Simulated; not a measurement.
# Cr2Sb4, a composed functional: a self-consistent calculation at fixed positions

Program: an electronic-structure code (development build), plane waves with its own PAW datasets. The cell matches entry 9012573 of the Crystallography Open Database, at 1.004 times its volume per atom.

## Input

Lengths are in Å, energies in eV and positions fractional. Keys for the starting density, mixing and convergence are left out.

```yaml
crystal:
  lattice:
    - [6.035765, 0.0, 0.0]
    - [0.0, 6.883225, 0.0]
    - [0.0, 0.0, 3.275986]
  atoms:
    - { symbol: Cr, position: [0.0, 0.0, 0.0] }
    - { symbol: Cr, position: [0.5, 0.5, 0.5] }
    - { symbol: Sb, position: [0.1764, 0.3638, 0.0] }
    - { symbol: Sb, position: [0.8236, 0.6362, 0.0] }
    - { symbol: Sb, position: [0.6764, 0.1362, 0.5] }
    - { symbol: Sb, position: [0.3236, 0.8638, 0.5] }
kpoints:
  mp_grid: { grid: [3, 3, 6], shift: [0.5, 0.5, 0.5] }
magnetization:
  spin_polarized: false
scf:
  occupations: { method: fermi_dirac }
  lower_state_search: "off"
hamiltonian:
  pseudopotentials: { kind: paw }
  xc:
    exchange: { pbe: { weight: 1.0, kappa: 0.455, mu: 0.1088 } }
    correlation: pbe
basis:
  ecutwfc: 420
```

## Result

- Free energy: -32199.6302 eV per cell, -5366.6050 eV per atom (its zero depends on the PAW datasets)
- Energy extrapolated to zero smearing: -32199.4666 eV per cell
- Valence electrons: 88
- k-points at the start of the run: 12
- Spin: not polarised

Electrons near each atom are the smooth valence density's integral over a sphere (radii in Å: Cr 1.40, Sb 1.40). The spheres may overlap, only waves up to 11 Å⁻¹ are summed, and the values aren't ionic charges.

| Atom | Electrons |
|---|---|
| Cr 1 | 13.30 |
| Cr 2 | 13.30 |
| Sb 3 | 13.14 |
| Sb 4 | 13.14 |
| Sb 5 | 13.14 |
| Sb 6 | 13.14 |

Long-wave Fourier components of the smooth valence density, as its integral over the cell times exp(-iG·r), in electrons:

| h k l | d, Å | Re | Im |
|---|---|---|---|
| 1 1 0 | 4.538 | 9.63 | 0.00 |
| 1 -1 0 | 4.538 | 9.63 | 0.00 |
| 0 2 0 | 3.442 | 14.8 | 0.00 |
| 2 0 0 | 3.018 | -2.74 | 0.00 |
| 1 2 0 | 2.990 | 31.2 | 0.00 |
| 1 -2 0 | 2.990 | -31.2 | 0.00 |
| 0 1 1 | 2.958 | -4.41 | 0.00 |
| 0 1 -1 | 2.958 | -4.41 | 0.00 |
| 1 0 1 | 2.879 | 33.5 | 0.00 |
| 1 0 -1 | 2.879 | 33.5 | 0.00 |
| 2 1 0 | 2.764 | -19.8 | 0.00 |
| 2 -1 0 | 2.764 | 19.8 | 0.00 |
| 1 1 1 | 2.656 | -21.4 | 0.00 |
| 1 1 -1 | 2.656 | -21.4 | 0.00 |

This state isn't known to be the ground state.
